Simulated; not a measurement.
# Cr2Cl4, a composed functional: a self-consistent calculation at fixed positions

Program: an electronic-structure code (development build), plane waves with its own PAW datasets. The cell matches entry 9009085 of the Crystallography Open Database, at 0.967 times its volume per atom.

## Input

Lengths are in Å, energies in eV and positions fractional. Keys for the starting density, mixing and convergence are left out.

```yaml
crystal:
  lattice:
    - [5.90719194, 0.0, 0.0]
    - [0.0, 6.5499229, 0.0]
    - [0.0, 0.0, 3.44899322]
  atoms:
    - { symbol: Cr, position: [0.0, 0.0, 0.0] }
    - { symbol: Cr, position: [0.5, 0.5, 0.5] }
    - { symbol: Cl, position: [0.278, 0.362, 0.0] }
    - { symbol: Cl, position: [0.722, 0.638, 0.0] }
    - { symbol: Cl, position: [0.778, 0.138, 0.5] }
    - { symbol: Cl, position: [0.222, 0.862, 0.5] }
kpoints:
  mp_grid: { grid: [3, 3, 5], shift: [0.5, 0.5, 0.0] }
magnetization:
  spin_polarized: false
scf:
  occupations: { method: methfessel_paxton, width: 0.0654 }
  lower_state_search: "off"
hamiltonian:
  pseudopotentials: { kind: paw }
  xc: { exchange: b88, correlation: lda }
basis:
  ecutwfc: 420
```

## Result

- Free energy: -11226.8492 eV per cell, -1871.1415 eV per atom (its zero depends on the PAW datasets)
- Energy extrapolated to zero smearing: -11226.8484 eV per cell
- Valence electrons: 56
- k-points at the start of the run: 12
- Spin: not polarised

Electrons near each atom are the smooth valence density's integral over a sphere (radii in Å: Cr 1.40, Cl 1.28). The spheres may overlap, only waves up to 11 Å⁻¹ are summed, and the values aren't ionic charges.

| Atom | Electrons |
|---|---|
| Cr 1 | 13.21 |
| Cr 2 | 13.21 |
| Cl 3 | 6.31 |
| Cl 4 | 6.31 |
| Cl 5 | 6.31 |
| Cl 6 | 6.31 |

Long-wave Fourier components of the smooth valence density, as its integral over the cell times exp(-iG·r), in electrons:

| h k l | d, Å | Re | Im |
|---|---|---|---|
| 1 1 0 | 4.387 | 24.8 | 0.00 |
| 1 -1 0 | 4.387 | 24.8 | 0.00 |
| 0 2 0 | 3.275 | 17.3 | 0.00 |
| 0 1 1 | 3.052 | 9.52 | 0.00 |
| 0 1 -1 | 3.052 | 9.52 | 0.00 |
| 1 0 1 | 2.978 | 16.1 | 0.00 |
| 1 0 -1 | 2.978 | 16.1 | 0.00 |
| 2 0 0 | 2.954 | 5.75 | 0.00 |
| 1 2 0 | 2.864 | 12.8 | 0.00 |
| 1 -2 0 | 2.864 | -12.8 | 0.00 |
| 1 1 1 | 2.711 | -8.97 | 0.00 |
| 1 1 -1 | 2.711 | -8.97 | 0.00 |
| 1 -1 1 | 2.711 | 8.97 | 0.00 |
| 1 -1 -1 | 2.711 | 8.97 | 0.00 |

This state isn't known to be the ground state.
